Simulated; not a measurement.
# SbNiGd, HSE06: a self-consistent calculation at fixed positions

Program: an electronic-structure code (development build), plane waves with its own PAW datasets. The cell is a known structure type with other elements put in, at an estimated volume. It was generated, and needn't be a real material.

## Input

Lengths are in Å, energies in eV and positions fractional. Keys for the starting density, mixing and convergence are left out.

```yaml
crystal:
  lattice:
    - [0.0, 3.218098, 3.218098]
    - [3.218098, 0.0, 3.218098]
    - [3.218098, 3.218098, 0.0]
  atoms:
    - { symbol: Sb, position: [0.0, 0.0, 0.0] }
    - { symbol: Ni, position: [0.25, 0.25, 0.25] }
    - { symbol: Gd, position: [0.5, 0.5, 0.5] }
kpoints:
  mp_grid: { grid: [3, 3, 3], shift: [0, 0, 0] }
magnetization:
  spin_polarized: false
scf:
  occupations: { method: cold, width: 0.0928 }
hamiltonian:
  pseudopotentials: { kind: paw }
  xc: hse06
basis:
  ecutwfc: 420
```

## Result

The hybrid ran on the mesh above. Its free energy and density were then corrected to a 5×5×5 mesh, by adding the change that a PBE run showed between the two meshes.

- Free energy: -21653.9854 eV per cell, -7217.9951 eV per atom (its zero depends on the PAW datasets)
- Valence electrons: 51
- Spin: not polarised

Electrons near each atom are the smooth valence density's integral over a sphere (radii in Å: Sb 1.40, Ni 1.38, Gd 1.40). The spheres may overlap, only waves up to 11 Å⁻¹ are summed, and the values aren't ionic charges.

| Atom | Electrons |
|---|---|
| Sb 1 | 13.21 |
| Ni 2 | 17.68 |
| Gd 3 | 15.92 |

Long-wave Fourier components of the smooth valence density, as its integral over the cell times exp(-iG·r), in electrons:

| h k l | d, Å | Re | Im |
|---|---|---|---|
| 0 1 0 | 3.716 | -1.91 | -15.0 |
| 1 0 0 | 3.716 | -1.93 | -15.0 |
| 0 0 1 | 3.716 | -1.92 | -15.0 |
| 1 1 1 | 3.716 | -1.93 | 15.0 |
| 1 1 0 | 3.218 | 6.40 | 0.00 |
| 0 1 1 | 3.218 | 6.40 | -0.01 |
| 1 0 1 | 3.218 | 6.41 | 0.00 |
| 0 1 -1 | 2.276 | 26.3 | -0.01 |
| 1 0 -1 | 2.276 | 26.3 | 0.00 |
| 1 2 1 | 2.276 | 26.3 | -0.01 |
| 1 -1 0 | 2.276 | 26.3 | 0.02 |
| 2 1 1 | 2.276 | 26.3 | 0.00 |
| 1 1 2 | 2.276 | 26.3 | -0.02 |
| 0 2 1 | 1.941 | -0.73 | 10.2 |

A later search on this cell and these settings reached a lower state, so the state above isn't the ground state.
